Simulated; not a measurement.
# Mg8Ca4, r2SCAN: a self-consistent calculation at fixed positions

Program: an electronic-structure code (development build), plane waves with its own PAW datasets. The cell matches entry 1536923 of the Crystallography Open Database, at 1.042 times its volume per atom.

## Input

Lengths are in Å, energies in eV and positions fractional. Keys for the starting density, mixing and convergence are left out.

```yaml
crystal:
  lattice:
    - [6.33840617, 0.0, 0.0]
    - [-3.16920309, 5.48921707, 0.0]
    - [0.0, 0.0, 10.28237318]
  atoms:
    - { symbol: Mg, position: [0.0, 0.0, 0.0] }
    - { symbol: Mg, position: [0.0, 0.0, 0.5] }
    - { symbol: Mg, position: [0.83119, 0.66238, 0.25] }
    - { symbol: Mg, position: [0.16881, 0.83119, 0.75] }
    - { symbol: Mg, position: [0.33762, 0.16881, 0.25] }
    - { symbol: Mg, position: [0.16881, 0.33762, 0.75] }
    - { symbol: Mg, position: [0.83119, 0.16881, 0.25] }
    - { symbol: Mg, position: [0.66238, 0.83119, 0.75] }
    - { symbol: Ca, position: [0.3333, 0.6667, 0.06193] }
    - { symbol: Ca, position: [0.6666, 0.3333, 0.56193] }
    - { symbol: Ca, position: [0.3333, 0.6667, 0.43807] }
    - { symbol: Ca, position: [0.6667, 0.3334, 0.93807] }
kpoints:
  mp_grid: { grid: [4, 4, 2], shift: [0.0, 0.0, 0.5] }
magnetization:
  spin_polarized: false
scf:
  occupations: { method: fermi_dirac }
  lower_state_search: "off"
hamiltonian:
  pseudopotentials: { kind: paw }
  xc: r2scan
basis:
  ecutwfc: 500
```

## Result

- Free energy: -22699.5460 eV per cell, -1891.6288 eV per atom (its zero depends on the PAW datasets)
- Energy extrapolated to zero smearing: -22699.4003 eV per cell
- Valence electrons: 120
- k-points at the start of the run: 10
- Spin: not polarised

Electrons near each atom are the smooth valence density's integral over a sphere (radii in Å: Mg 1.40, Ca 1.40). The spheres may overlap, only waves up to 11 Å⁻¹ are summed, and the values aren't ionic charges.

| Atom | Electrons |
|---|---|
| Mg 1 | 8.83 |
| Mg 2 | 8.83 |
| Mg 3 | 8.83 |
| Mg 4 | 8.83 |
| Mg 5 | 8.83 |
| Mg 6 | 8.83 |
| Mg 7 | 8.83 |
| Mg 8 | 8.83 |
| Ca 9 | 8.30 |
| Ca 10 | 8.30 |
| Ca 11 | 8.30 |
| Ca 12 | 8.30 |

Long-wave Fourier components of the smooth valence density, as its integral over the cell times exp(-iG·r), in electrons:

| h k l | d, Å | Re | Im |
|---|---|---|---|
| 1 -1 0 | 5.489 | 9.53 | -0.01 |
| 0 1 0 | 5.489 | 9.54 | 0.00 |
| 1 0 0 | 5.489 | 9.54 | 0.00 |
| 0 0 2 | 5.141 | -12.3 | 0.00 |
| 1 -1 1 | 4.842 | -5.22 | 0.00 |
| 1 -1 -1 | 4.842 | 5.22 | 0.00 |
| 1 0 1 | 4.842 | 5.22 | 0.00 |
| 1 0 -1 | 4.842 | -5.21 | 0.00 |
| 0 1 1 | 4.842 | -5.22 | 0.00 |
| 0 1 -1 | 4.842 | 5.21 | 0.00 |
| 1 -1 2 | 3.752 | -0.75 | 0.00 |
| 1 -1 -2 | 3.752 | -0.75 | 0.00 |
| 1 0 2 | 3.752 | -0.75 | 0.00 |
| 1 0 -2 | 3.752 | -0.75 | 0.00 |

This state isn't known to be the ground state.
